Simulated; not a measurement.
# NZr, r2SCAN +U: a self-consistent calculation at fixed positions

Program: an electronic-structure code (development build), plane waves with its own PAW datasets. The cell is a known structure type with other elements put in, then strained and with its atoms displaced. It was generated, and needn't be a real material.

## Input

Lengths are in Å, energies in eV and positions fractional. Keys for the starting density, mixing and convergence are left out.

```yaml
crystal:
  lattice:
    - [3.066539, 0.054775, 0.072805]
    - [0.054775, 3.013943, 0.004696]
    - [0.072805, 0.004696, 3.026577]
  atoms:
    - { symbol: "N", position: [0.943632, 0.881723, 0.98243] }
    - { symbol: Zr, position: [0.505793, 0.514681, 0.443736] }
kpoints:
  mp_grid: { grid: [6, 6, 6], shift: [0.0, 0.5, 0.5] }
magnetization:
  spin_polarized: false
scf:
  occupations: { method: fermi_dirac }
  lower_state_search: "off"
hamiltonian:
  pseudopotentials: { kind: paw }
  xc: r2scan
  hubbard:
    projectors: all-electron-ortho-atomic
    sites: [{ species: Zr, l: d, u_eff: 5.67 }]
basis:
  ecutwfc: 500
```

## Result

- Free energy: -4576.0320 eV per cell, -2288.0160 eV per atom (its zero depends on the PAW datasets)
- Energy extrapolated to zero smearing: -4576.0164 eV per cell
- Valence electrons: 17
- k-points at the start of the run: 108
- Spin: not polarised

Electrons near each atom are the smooth valence density's integral over a sphere (radii in Å: N 1.02, Zr 1.40). The spheres may overlap, only waves up to 11 Å⁻¹ are summed, and the values aren't ionic charges.

| Atom | Electrons |
|---|---|
| N 1 | 4.85 |
| Zr 2 | 9.98 |

Eigenvalues of the Hubbard occupation matrices (for one spin):

- Zr 2 4d: 0.15 0.18 0.23 0.27 0.44

Long-wave Fourier components of the smooth valence density, as the integral over the cell of the density times exp(-iG·r), in electrons:

| h k l | d, Å | Re | Im |
|---|---|---|---|
| 1 0 0 | 3.062 | -2.69 | 1.49 |
| 0 0 1 | 3.024 | -1.97 | -1.66 |
| 0 1 0 | 3.013 | -3.22 | 3.03 |
| 1 0 1 | 2.205 | 5.87 | 2.30 |
| 1 1 0 | 2.187 | 4.80 | 1.68 |
| 0 1 1 | 2.136 | 4.91 | 2.65 |
| 0 1 -1 | 2.132 | 4.98 | -0.13 |
| 1 -1 0 | 2.110 | 5.65 | -0.68 |
| 1 0 -1 | 2.102 | 5.41 | -0.78 |
| 1 1 1 | 1.803 | -1.84 | 0.91 |
| 1 -1 1 | 1.757 | -0.69 | -1.31 |
| 1 1 -1 | 1.743 | -1.24 | 2.19 |
| 1 -1 -1 | 1.705 | -0.82 | -0.03 |
| 2 0 0 | 1.531 | 2.40 | 0.56 |

This state isn't known to be the ground state.
